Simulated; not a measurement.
# Yb3Li3Cu3, PBE: a self-consistent calculation at fixed positions

Program: an electronic-structure code (development build), plane waves with its own PAW datasets. The cell is a known structure type with other elements put in, at an estimated volume. It was generated, and needn't be a real material.

## Input

Lengths are in Å, energies in eV and positions fractional. Keys for the starting density, mixing and convergence are left out.

```yaml
crystal:
  lattice:
    - [2.20962502, 3.82717997, 0.0]
    - [-2.20962502, 3.82717997, 0.0]
    - [0.0, 0.0, 9.81346487]
  atoms:
    - { symbol: Yb, position: [0.0, 0.0, 0.3334] }
    - { symbol: Yb, position: [0.0, 0.0, 0.6666] }
    - { symbol: Yb, position: [0.0, 0.0, 0.0] }
    - { symbol: Li, position: [0.3333, 0.3334, 0.196] }
    - { symbol: Li, position: [0.3334, 0.3333, 0.804] }
    - { symbol: Li, position: [0.6667, 0.6666, 0.5] }
    - { symbol: Cu, position: [0.6667, 0.6666, 0.1544] }
    - { symbol: Cu, position: [0.6666, 0.6667, 0.8456] }
    - { symbol: Cu, position: [0.3333, 0.3334, 0.5] }
kpoints:
  mp_grid: { grid: [5, 5, 2], shift: [0.0, 0.0, 0.5] }
magnetization:
  spin_polarized: false
scf:
  occupations: { method: fermi_dirac, width: 0.1448 }
hamiltonian:
  pseudopotentials: { kind: paw }
  xc: pbe
basis:
  ecutwfc: 420
```

## Result

- Free energy: -61874.9096 eV per cell, -6874.9900 eV per atom (its zero depends on the PAW datasets)
- Energy extrapolated to zero smearing: -61874.5424 eV per cell
- Valence electrons: 138
- k-points at the start of the run: 25
- Spin: not polarised

Electrons near each atom are the smooth valence density's integral over a sphere (radii in Å: Yb 1.40, Li 1.40, Cu 1.40). The spheres may overlap, only waves up to 11 Å⁻¹ are summed, and the values aren't ionic charges.

| Atom | Electrons |
|---|---|
| Yb 1 | 22.13 |
| Yb 2 | 22.13 |
| Yb 3 | 22.07 |
| Li 4 | 2.96 |
| Li 5 | 2.96 |
| Li 6 | 2.95 |
| Cu 7 | 18.48 |
| Cu 8 | 18.48 |
| Cu 9 | 18.50 |

Long-wave Fourier components of the smooth valence density, as its integral over the cell times exp(-iG·r), in electrons:

| h k l | d, Å | Re | Im |
|---|---|---|---|
| 0 0 1 | 9.813 | 1.45 | 0.00 |
| 0 0 2 | 4.907 | 3.43 | 0.00 |
| 0 1 0 | 3.827 | 28.4 | 12.0 |
| 1 0 0 | 3.827 | 28.4 | 12.0 |
| 1 1 0 | 3.827 | 28.4 | -12.0 |
| 0 1 1 | 3.566 | -0.68 | 25.9 |
| 0 1 -1 | 3.566 | -0.68 | 25.8 |
| 1 0 1 | 3.566 | -0.69 | 25.8 |
| 1 0 -1 | 3.566 | -0.69 | 25.9 |
| 1 1 1 | 3.566 | -0.69 | -25.9 |
| 1 1 -1 | 3.566 | -0.69 | -25.9 |
| 0 0 3 | 3.271 | 1.77 | 0.00 |
| 0 1 2 | 3.018 | -1.48 | -17.6 |
| 0 1 -2 | 3.018 | -1.47 | -17.7 |

This state isn't known to be the ground state.
